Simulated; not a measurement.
# ScRh3Si, r2SCAN: a self-consistent calculation at fixed positions

Program: an electronic-structure code (development build), plane waves with its own PAW datasets. The cell is a known structure type with other elements put in, at an estimated volume. It was generated, and needn't be a real material.

## Input

Lengths are in Å, energies in eV and positions fractional. Keys for the starting density, mixing and convergence are left out.

```yaml
crystal:
  lattice:
    - [4.315386, 0.0, 0.0]
    - [0.0, 4.315386, 0.0]
    - [0.0, 0.0, 4.315386]
  atoms:
    - { symbol: Sc, position: [0.0, 0.0, 0.0] }
    - { symbol: Rh, position: [0.0, 0.5, 0.5] }
    - { symbol: Rh, position: [0.5, 0.0, 0.5] }
    - { symbol: Rh, position: [0.5, 0.5, 0.0] }
    - { symbol: Si, position: [0.5, 0.5, 0.5] }
kpoints:
  mp_grid: { grid: [4, 4, 4], shift: [0.5, 0.5, 0.5] }
magnetization:
  spin_polarized: false
scf:
  occupations: { method: gaussian, width: 0.1138 }
  lower_state_search: "off"
hamiltonian:
  pseudopotentials: { kind: paw }
  xc: r2scan
basis:
  ecutwfc: 500
```

## Result

- Free energy: -22028.0631 eV per cell, -4405.6126 eV per atom (its zero depends on the PAW datasets)
- Energy extrapolated to zero smearing: -22028.0631 eV per cell
- Valence electrons: 66
- k-points at the start of the run: 4
- Spin: not polarised

Electrons near each atom are the smooth valence density's integral over a sphere (radii in Å: Sc 1.40, Rh 1.40, Si 1.40). The spheres may overlap, only waves up to 11 Å⁻¹ are summed, and the values aren't ionic charges.

| Atom | Electrons |
|---|---|
| Sc 1 | 9.26 |
| Rh 2 | 16.57 |
| Rh 3 | 16.57 |
| Rh 4 | 16.57 |
| Si 5 | 5.58 |

Long-wave Fourier components of the smooth valence density, as its integral over the cell times exp(-iG·r), in electrons:

| h k l | d, Å | Re | Im |
|---|---|---|---|
| 0 0 1 | 4.315 | -7.66 | 0.00 |
| 0 1 0 | 4.315 | -7.66 | 0.00 |
| 1 0 0 | 4.315 | -7.66 | 0.00 |
| 0 1 1 | 3.051 | -3.51 | 0.00 |
| 0 1 -1 | 3.051 | -3.51 | 0.00 |
| 1 0 1 | 3.051 | -3.51 | 0.00 |
| 1 0 -1 | 3.051 | -3.51 | 0.00 |
| 1 1 0 | 3.051 | -3.51 | 0.00 |
| 1 -1 0 | 3.051 | -3.51 | 0.00 |
| 1 1 1 | 2.491 | 31.4 | 0.00 |
| 1 1 -1 | 2.491 | 31.4 | 0.00 |
| 1 -1 1 | 2.491 | 31.4 | 0.00 |
| 1 -1 -1 | 2.491 | 31.4 | 0.00 |
| 0 0 2 | 2.158 | 27.0 | 0.00 |

This state isn't known to be the ground state.
